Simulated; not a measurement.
# O6Ni2Sr2, PBE: a self-consistent calculation at fixed positions

Program: an electronic-structure code (development build), plane waves with its own PAW datasets. The cell is a known structure type with other elements put in, at an estimated volume. It was generated, and needn't be a real material.

## Input

Lengths are in Å, energies in eV and positions fractional. Keys for the starting density, mixing and convergence are left out.

```yaml
crystal:
  lattice:
    - [2.73452993, 4.73634129, 0.0]
    - [-2.73452993, 4.73634129, 0.0]
    - [0.0, 0.0, 4.60389229]
  atoms:
    - { symbol: O, position: [0.2964, 0.8518, 0.5] }
    - { symbol: O, position: [0.8518, 0.8518, 0.5] }
    - { symbol: O, position: [0.8518, 0.2964, 0.5] }
    - { symbol: Ni, position: [0.0, 0.0, 0.25594] }
    - { symbol: Ni, position: [0.0, 0.0, 0.74406] }
    - { symbol: Sr, position: [0.3333, 0.3334, 0.5] }
    - { symbol: Sr, position: [0.6667, 0.6666, 0.0] }
    - { symbol: O, position: [0.7036, 0.1482, 0.0] }
    - { symbol: O, position: [0.1482, 0.1482, 0.0] }
    - { symbol: O, position: [0.1482, 0.7036, 0.0] }
kpoints:
  mp_grid: { grid: [4, 4, 4], shift: [0.0, 0.0, 0.0] }
magnetization:
  spin_polarized: false
scf:
  occupations: { method: gaussian, width: 0.0141 }
hamiltonian:
  pseudopotentials: { kind: paw }
  xc: pbe
basis:
  ecutwfc: 420
```

## Result

- Free energy: -22173.7629 eV per cell, -2217.3763 eV per atom (its zero depends on the PAW datasets)
- Energy extrapolated to zero smearing: -22173.7629 eV per cell
- Valence electrons: 92
- k-points at the start of the run: 21
- Spin: not polarised

Electrons near each atom are the smooth valence density's integral over a sphere (radii in Å: O 0.95, Ni 1.38, Sr 1.40). The spheres may overlap, only waves up to 11 Å⁻¹ are summed, and the values aren't ionic charges.

| Atom | Electrons |
|---|---|
| O 1 | 5.72 |
| O 2 | 5.72 |
| O 3 | 5.72 |
| Ni 4 | 20.10 |
| Ni 5 | 20.10 |
| Sr 6 | 7.97 |
| Sr 7 | 7.96 |
| O 8 | 5.69 |
| O 9 | 5.69 |
| O 10 | 5.69 |

Long-wave Fourier components of the smooth valence density, as its integral over the cell times exp(-iG·r), in electrons:

| h k l | d, Å | Re | Im |
|---|---|---|---|
| 0 1 0 | 4.736 | 34.2 | 0.00 |
| 1 0 0 | 4.736 | 34.2 | 0.00 |
| 1 1 0 | 4.736 | 34.2 | 0.00 |
| 0 0 1 | 4.604 | -1.14 | 0.00 |
| 0 1 1 | 3.301 | -1.05 | 2.78 |
| 0 1 -1 | 3.301 | -1.05 | 2.78 |
| 1 0 1 | 3.301 | -1.05 | 2.79 |
| 1 0 -1 | 3.301 | -1.05 | 2.79 |
| 1 1 1 | 3.301 | -1.05 | -2.79 |
| 1 1 -1 | 3.301 | -1.05 | -2.79 |
| 1 2 0 | 2.735 | 26.2 | 0.00 |
| 1 -1 0 | 2.735 | 26.2 | 0.00 |
| 2 1 0 | 2.735 | 26.2 | 0.00 |
| 0 2 0 | 2.368 | 9.80 | 0.02 |

This state isn't known to be the ground state.
